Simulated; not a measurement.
# Ga4Se4Nb2, r2SCAN: a self-consistent calculation at fixed positions

Program: an electronic-structure code (development build), plane waves with its own PAW datasets. The cell is a known structure type with other elements put in, then strained and with its atoms displaced. It was generated, and needn't be a real material.

## Input

Lengths are in Å, energies in eV and positions fractional. Keys for the starting density, mixing and convergence are left out.

```yaml
crystal:
  lattice:
    - [5.884806, -0.12657, 0.006807]
    - [-3.052367, 5.373669, -0.029663]
    - [-2.47845, 1.682964, 6.10036]
  atoms:
    - { symbol: Ga, position: [0.565435, 0.349824, 0.212949] }
    - { symbol: Ga, position: [0.418161, 0.642049, 0.779127] }
    - { symbol: Se, position: [0.911421, 0.094886, 0.672243] }
    - { symbol: Se, position: [0.080032, 0.89437, 0.320019] }
    - { symbol: Ga, position: [0.154552, 0.516422, 0.201704] }
    - { symbol: Ga, position: [0.837473, 0.484496, 0.789256] }
    - { symbol: Se, position: [0.25398, 0.040919, 0.844358] }
    - { symbol: Se, position: [0.73146, 0.947422, 0.15547] }
    - { symbol: Nb, position: [0.133915, 0.262703, 0.999306] }
    - { symbol: Nb, position: [0.868043, 0.751955, 0.997425] }
kpoints:
  mp_grid: { grid: [4, 4, 3], shift: [0.5, 0.0, 0.5] }
magnetization:
  spin_polarized: false
scf:
  occupations: { method: fermi_dirac, width: 0.0905 }
  lower_state_search: "off"
hamiltonian:
  pseudopotentials: { kind: paw }
  xc: r2scan
basis:
  ecutwfc: 500
```

## Result

- Free energy: -46193.5187 eV per cell, -4619.3519 eV per atom (its zero depends on the PAW datasets)
- Energy extrapolated to zero smearing: -46193.4565 eV per cell
- Valence electrons: 142
- k-points at the start of the run: 24
- Spin: not polarised

Electrons near each atom are the smooth valence density's integral over a sphere (radii in Å: Ga 1.40, Se 1.40, Nb 1.40). The spheres may overlap, only waves up to 11 Å⁻¹ are summed, and the values aren't ionic charges.

| Atom | Electrons |
|---|---|
| Ga 1 | 12.25 |
| Ga 2 | 12.24 |
| Se 3 | 15.73 |
| Se 4 | 15.72 |
| Ga 5 | 12.21 |
| Ga 6 | 12.16 |
| Se 7 | 15.79 |
| Se 8 | 15.71 |
| Nb 9 | 12.41 |
| Nb 10 | 12.49 |

Long-wave Fourier components of the smooth valence density, as its integral over the cell times exp(-iG·r), in electrons:

| h k l | d, Å | Re | Im |
|---|---|---|---|
| 0 0 1 | 6.111 | 36.4 | 0.22 |
| 0 1 0 | 5.134 | 11.8 | 1.46 |
| 1 0 0 | 4.938 | 27.4 | -0.27 |
| 1 -1 -1 | 4.909 | 14.9 | -0.23 |
| 1 -1 0 | 4.715 | 21.3 | 0.29 |
| 0 1 1 | 4.537 | 0.77 | -0.03 |
| 1 0 -1 | 4.317 | -0.98 | -1.64 |
| 0 1 -1 | 3.517 | -9.08 | 0.33 |
| 1 0 1 | 3.494 | 1.53 | -0.44 |
| 1 -1 -2 | 3.305 | -27.5 | 1.08 |
| 1 -1 1 | 3.131 | 2.62 | 0.07 |
| 1 -2 -1 | 3.083 | 6.39 | -1.61 |
| 0 0 2 | 3.056 | -39.6 | -2.08 |
| 0 1 2 | 2.978 | -2.71 | -0.53 |

This state isn't known to be the ground state.
